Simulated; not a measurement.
# Ni4Mn2Sn2, LDA with spin-orbit coupling: a self-consistent calculation at fixed positions

Program: an electronic-structure code (development build), plane waves with its own PAW datasets. The cell is strained, with displaced atoms. It was generated, and needn't be a real material.

## Input

Lengths are in Å, energies in eV and positions fractional. Keys for the starting density, mixing and convergence are left out.

```yaml
crystal:
  lattice:
    - [-2.994588, 0.044605, 2.960378]
    - [3.089473, -0.092054, 3.055262]
    - [-0.136659, 6.165636, -0.047449]
  atoms:
    - { symbol: Ni, position: [0.034664, 0.504276, 0.238989], spin: 2, spin_axis: [-0.02216, 0.99972, -0.00769] }
    - { symbol: Ni, position: [0.450425, 0.073212, 0.763147], spin: -2, spin_axis: [-0.02216, 0.99972, -0.00769] }
    - { symbol: Ni, position: [0.006081, 0.522842, 0.795563], spin: 2, spin_axis: [-0.02216, 0.99972, -0.00769] }
    - { symbol: Ni, position: [0.418266, 0.015167, 0.277505], spin: -2, spin_axis: [-0.02216, 0.99972, -0.00769] }
    - { symbol: Mn, position: [0.004343, 0.040101, 0.989687], spin: 4.5, spin_axis: [-0.02216, 0.99972, -0.00769] }
    - { symbol: Mn, position: [0.403446, 0.54762, 0.496323], spin: -4.5, spin_axis: [-0.02216, 0.99972, -0.00769] }
    - { symbol: Sn, position: [0.896765, 0.041757, 0.514477] }
    - { symbol: Sn, position: [0.522275, 0.637491, 0.979554] }
kpoints:
  mp_grid: { grid: [4, 4, 3], shift: [0.5, 0.0, 0.0] }
magnetization:
  noncollinear: true
  spin_orbit: true
scf:
  occupations: { method: gaussian, width: 0.0296 }
hamiltonian:
  pseudopotentials: { kind: paw_fr }
  xc: lda
basis:
  ecutwfc: 420
```

## Result

- Free energy: -42539.7013 eV per cell, -5317.4627 eV per atom (its zero depends on the PAW datasets)
- Energy extrapolated to zero smearing: -42539.7000 eV per cell
- Valence electrons: 130
- k-points at the start of the run: 48
- Spin: spinor wavefunctions
- Total spin moment of the cell: about (-5.5, -0.2, 4.9) μB

Electrons near each atom are the smooth valence density's integral over a sphere (radii in Å: Ni 1.38, Mn 1.40, Sn 1.40). The spheres may overlap, only waves up to 11 Å⁻¹ are summed, and the values aren't ionic charges. The spin moments are the program's own, under a smooth weight round each atom that overlaps its neighbours', so an atom can show some of a neighbour's spin and they needn't add up to the total.

| Atom | Electrons | Spin moment (x, y, z), μB |
|---|---|---|
| Ni 1 | 17.77 | -0.25, -0.01, 0.22 |
| Ni 2 | 17.99 | -0.15, 0.00, 0.13 |
| Ni 3 | 17.98 | -0.19, -0.01, 0.17 |
| Ni 4 | 17.85 | -0.16, 0.00, 0.14 |
| Mn 5 | 14.58 | -2.22, -0.07, 1.98 |
| Mn 6 | 14.48 | -2.35, -0.09, 2.09 |
| Sn 7 | 12.48 | 0.02, 0.00, -0.02 |
| Sn 8 | 12.67 | 0.01, 0.00, -0.01 |

Long-wave Fourier components of the smooth valence density, as its integral over the cell times exp(-iG·r), in electrons:

| h k l | d, Å | Re | Im |
|---|---|---|---|
| 0 0 1 | 6.160 | 4.34 | 2.75 |
| 0 1 0 | 4.342 | 1.98 | 0.05 |
| 1 0 0 | 4.210 | 2.55 | -16.0 |
| 0 1 -1 | 3.622 | -2.72 | 3.18 |
| 1 0 1 | 3.510 | 4.33 | 1.29 |
| 0 1 1 | 3.481 | 3.51 | 3.91 |
| 1 0 -1 | 3.443 | 16.4 | 3.45 |
| 0 0 2 | 3.080 | -14.6 | 15.1 |
| 1 -1 0 | 3.039 | -20.4 | 6.35 |
| 1 1 0 | 3.006 | -20.8 | -1.28 |
| 1 -1 1 | 2.774 | 5.47 | -3.11 |
| 1 1 -1 | 2.717 | -0.91 | -13.4 |
| 1 1 1 | 2.687 | -11.7 | -11.9 |
| 1 -1 -1 | 2.679 | -3.33 | -9.23 |

This state isn't known to be the ground state.
